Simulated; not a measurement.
# Ca6Si2Y2, a composed functional: a self-consistent calculation at fixed positions

Program: an electronic-structure code (development build), plane waves with its own PAW datasets. The cell is disordered. It was generated, and needn't be a real material.

## Input

Lengths are in Å, energies in eV and positions fractional. Keys for the starting density, mixing and convergence are left out.

```yaml
crystal:
  lattice:
    - [7.485785, -1.192199, 0.21228]
    - [-0.406325, 5.276204, 0.598673]
    - [1.541032, 0.329925, 6.533048]
  atoms:
    - { symbol: Ca, position: [0.039823, 0.584169, 0.124814] }
    - { symbol: Ca, position: [0.459515, 0.779456, 0.381245] }
    - { symbol: Ca, position: [0.879619, 0.992624, 0.328302] }
    - { symbol: Ca, position: [0.602024, 0.397623, 0.131295] }
    - { symbol: Ca, position: [0.573471, 0.807955, 0.785174] }
    - { symbol: Ca, position: [0.900027, 0.182738, 0.875927] }
    - { symbol: Si, position: [0.252985, 0.074256, 0.245863] }
    - { symbol: Si, position: [0.293395, 0.035897, 0.872095] }
    - { symbol: "Y", position: [0.064816, 0.777353, 0.655526] }
    - { symbol: "Y", position: [0.713928, 0.397951, 0.548525] }
kpoints:
  mp_grid: { grid: [3, 4, 3], shift: [0.5, 0.5, 0.5] }
magnetization:
  spin_polarized: false
scf:
  occupations: { method: fermi_dirac }
  lower_state_search: "off"
hamiltonian:
  pseudopotentials: { kind: paw }
  xc: { exchange: { slater: 0.29, rpbe: 0.71 }, correlation: lyp }
basis:
  ecutwfc: 420
```

## Result

- Free energy: -19677.9973 eV per cell, -1967.7997 eV per atom (its zero depends on the PAW datasets)
- Energy extrapolated to zero smearing: -19677.8181 eV per cell
- Valence electrons: 90
- k-points at the start of the run: 18
- Spin: not polarised

Electrons near each atom are the smooth valence density's integral over a sphere (radii in Å: Ca 1.40, Si 1.40, Y 1.40). The spheres may overlap, only waves up to 11 Å⁻¹ are summed, and the values aren't ionic charges.

| Atom | Electrons |
|---|---|
| Ca 1 | 8.70 |
| Ca 2 | 8.67 |
| Ca 3 | 8.83 |
| Ca 4 | 8.71 |
| Ca 5 | 8.73 |
| Ca 6 | 8.70 |
| Si 7 | 3.43 |
| Si 8 | 3.28 |
| Y 9 | 9.09 |
| Y 10 | 9.14 |

Long-wave Fourier components of the smooth valence density, as its integral over the cell times exp(-iG·r), in electrons:

| h k l | d, Å | Re | Im |
|---|---|---|---|
| 1 0 0 | 7.070 | 4.23 | 15.1 |
| 0 0 1 | 6.372 | -2.11 | -1.91 |
| 1 0 1 | 5.604 | 2.30 | -0.88 |
| 0 1 0 | 5.072 | 2.20 | 8.83 |
| 1 -1 0 | 4.788 | -7.48 | -2.39 |
| 0 1 1 | 4.444 | -6.53 | -4.44 |
| 1 0 -1 | 4.173 | 5.12 | -4.20 |
| 1 -1 -1 | 3.830 | 1.25 | 4.66 |
| 1 -1 1 | 3.825 | -3.44 | -0.73 |
| 1 1 1 | 3.699 | 0.32 | 0.52 |
| 1 1 0 | 3.673 | 14.3 | -6.79 |
| 0 1 -1 | 3.618 | -1.31 | -12.4 |
| 2 0 1 | 3.557 | 10.8 | -4.32 |
| 2 0 0 | 3.535 | 14.4 | -5.07 |

This state isn't known to be the ground state.
